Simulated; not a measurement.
# Br4S4, PBE: a self-consistent calculation at fixed positions

Program: an electronic-structure code (development build), plane waves with its own PAW datasets. The cell is strained, with displaced atoms. It was generated, and needn't be a real material.

## Input

Lengths are in Å, energies in eV and positions fractional. Keys for the starting density, mixing and convergence are left out.

```yaml
crystal:
  lattice:
    - [-13.11571, -0.287472, -0.382888]
    - [0.002109, -3.28865, 2.547153]
    - [0.146761, 3.3908, 2.679355]
  atoms:
    - { symbol: Br, position: [0.835826, 0.937481, 0.063776] }
    - { symbol: Br, position: [0.158403, 0.998175, 0.920116] }
    - { symbol: Br, position: [0.663447, 0.492805, 0.522077] }
    - { symbol: Br, position: [0.339615, 0.614571, 0.467062] }
    - { symbol: S, position: [0.957459, 0.222246, 0.352463] }
    - { symbol: S, position: [0.041437, 0.355382, 0.163682] }
    - { symbol: S, position: [0.563254, 0.766161, 0.985262] }
    - { symbol: S, position: [0.43831, 0.861462, 0.748565] }
kpoints:
  mp_grid: { grid: [2, 5, 4], shift: [0.0, 0.0, 0.0] }
magnetization:
  spin_polarized: false
scf:
  occupations: { method: fermi_dirac }
  lower_state_search: "off"
hamiltonian:
  pseudopotentials: { kind: paw }
  xc: pbe
basis:
  ecutwfc: 420
```

## Result

- Free energy: -14735.3738 eV per cell, -1841.9217 eV per atom (its zero depends on the PAW datasets)
- Energy extrapolated to zero smearing: -14735.3676 eV per cell
- Valence electrons: 52
- k-points at the start of the run: 22
- Spin: not polarised

Electrons near each atom are the smooth valence density's integral over a sphere (radii in Å: Br 1.40, S 1.32). The spheres may overlap, only waves up to 11 Å⁻¹ are summed, and the values aren't ionic charges.

| Atom | Electrons |
|---|---|
| Br 1 | 6.19 |
| Br 2 | 6.11 |
| Br 3 | 5.96 |
| Br 4 | 6.55 |
| S 5 | 6.36 |
| S 6 | 6.25 |
| S 7 | 5.31 |
| S 8 | 6.07 |

Long-wave Fourier components of the smooth valence density, as its integral over the cell times exp(-iG·r), in electrons:

| h k l | d, Å | Re | Im |
|---|---|---|---|
| 1 0 0 | 13.091 | 0.49 | 0.34 |
| 2 0 0 | 6.545 | 5.37 | -0.25 |
| 3 0 0 | 4.364 | 2.44 | -0.69 |
| 0 0 1 | 4.186 | 2.69 | -1.90 |
| 1 0 -1 | 4.073 | 1.62 | 9.62 |
| 0 1 0 | 4.037 | 1.99 | 4.00 |
| 1 0 1 | 3.907 | 7.54 | -8.59 |
| 1 -1 0 | 3.878 | 2.84 | 11.0 |
| 1 1 0 | 3.838 | 4.71 | -13.3 |
| 2 0 -1 | 3.647 | 0.50 | -1.91 |
| 2 -1 0 | 3.464 | 2.70 | 5.39 |
| 2 0 1 | 3.418 | 4.08 | -5.75 |
| 2 1 0 | 3.408 | -2.34 | 0.31 |
| 0 1 -1 | 3.336 | 16.4 | -1.01 |

This state isn't known to be the ground state.
